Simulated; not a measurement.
# S4Nb2Na2, a composed functional: a self-consistent calculation at fixed positions

Program: an electronic-structure code (development build), plane waves with its own PAW datasets. The cell is a known structure type with other elements put in, at an estimated volume. It was generated, and needn't be a real material.

## Input

Lengths are in Å, energies in eV and positions fractional. Keys for the starting density, mixing and convergence are left out.

```yaml
crystal:
  lattice:
    - [1.678799, 2.907761, 0.0]
    - [-1.678799, 2.907761, 0.0]
    - [0.0, 0.0, 14.842591]
  atoms:
    - { symbol: S, position: [0.3333, 0.3334, 0.141] }
    - { symbol: S, position: [0.6666, 0.6667, 0.641] }
    - { symbol: S, position: [0.3333, 0.3334, 0.359] }
    - { symbol: S, position: [0.6667, 0.6667, 0.859] }
    - { symbol: Nb, position: [0.0, 0.0, 0.25] }
    - { symbol: Nb, position: [0.0, 0.0, 0.75] }
    - { symbol: Na, position: [0.0, 0.0, 0.0] }
    - { symbol: Na, position: [0.0, 0.0, 0.5] }
kpoints:
  mp_grid: { grid: [4, 4, 1], shift: [0, 0, 0] }
magnetization:
  spin_polarized: false
scf:
  occupations: { method: fermi_dirac }
hamiltonian:
  pseudopotentials: { kind: paw }
  xc: { preset: r2scan0, exx: 0.238 }
basis:
  ecutwfc: 500
```

## Result

The hybrid ran on the mesh above. Its free energy and density were then corrected to a 6×6×2 mesh, by adding the change that an r2SCAN run showed between the two meshes.

- Free energy: -15735.9748 eV per cell, -1966.9969 eV per atom (its zero depends on the PAW datasets)
- Valence electrons: 68
- k-points at the start of the run: 7
- Spin: not polarised

Electrons near each atom are the smooth valence density's integral over a sphere (radii in Å: S 1.32, Nb 1.40, Na 1.40). The spheres may overlap, only waves up to 11 Å⁻¹ are summed, and the values aren't ionic charges.

| Atom | Electrons |
|---|---|
| S 1 | 5.53 |
| S 2 | 5.53 |
| S 3 | 5.53 |
| S 4 | 5.53 |
| Nb 5 | 11.31 |
| Nb 6 | 11.31 |
| Na 7 | 8.32 |
| Na 8 | 8.32 |

Long-wave Fourier components of the smooth valence density, as its integral over the cell times exp(-iG·r), in electrons:

| h k l | d, Å | Re | Im |
|---|---|---|---|
| 0 0 2 | 7.421 | -10.5 | 0.00 |
| 0 0 4 | 3.711 | 17.5 | 0.00 |
| 0 1 0 | 2.908 | 21.1 | 0.00 |
| 1 0 0 | 2.908 | 21.1 | 0.00 |
| 1 1 0 | 2.908 | 21.1 | 0.00 |
| 0 1 1 | 2.853 | -6.42 | 0.00 |
| 0 1 -1 | 2.853 | 6.42 | 0.00 |
| 1 0 1 | 2.853 | -6.42 | 0.00 |
| 1 0 -1 | 2.853 | 6.42 | 0.00 |
| 1 1 1 | 2.853 | 6.42 | 0.00 |
| 1 1 -1 | 2.853 | -6.42 | 0.00 |
| 0 1 2 | 2.707 | 1.82 | 0.00 |
| 0 1 -2 | 2.707 | 1.82 | 0.00 |
| 1 0 2 | 2.707 | 1.82 | 0.00 |

This state isn't known to be the ground state.
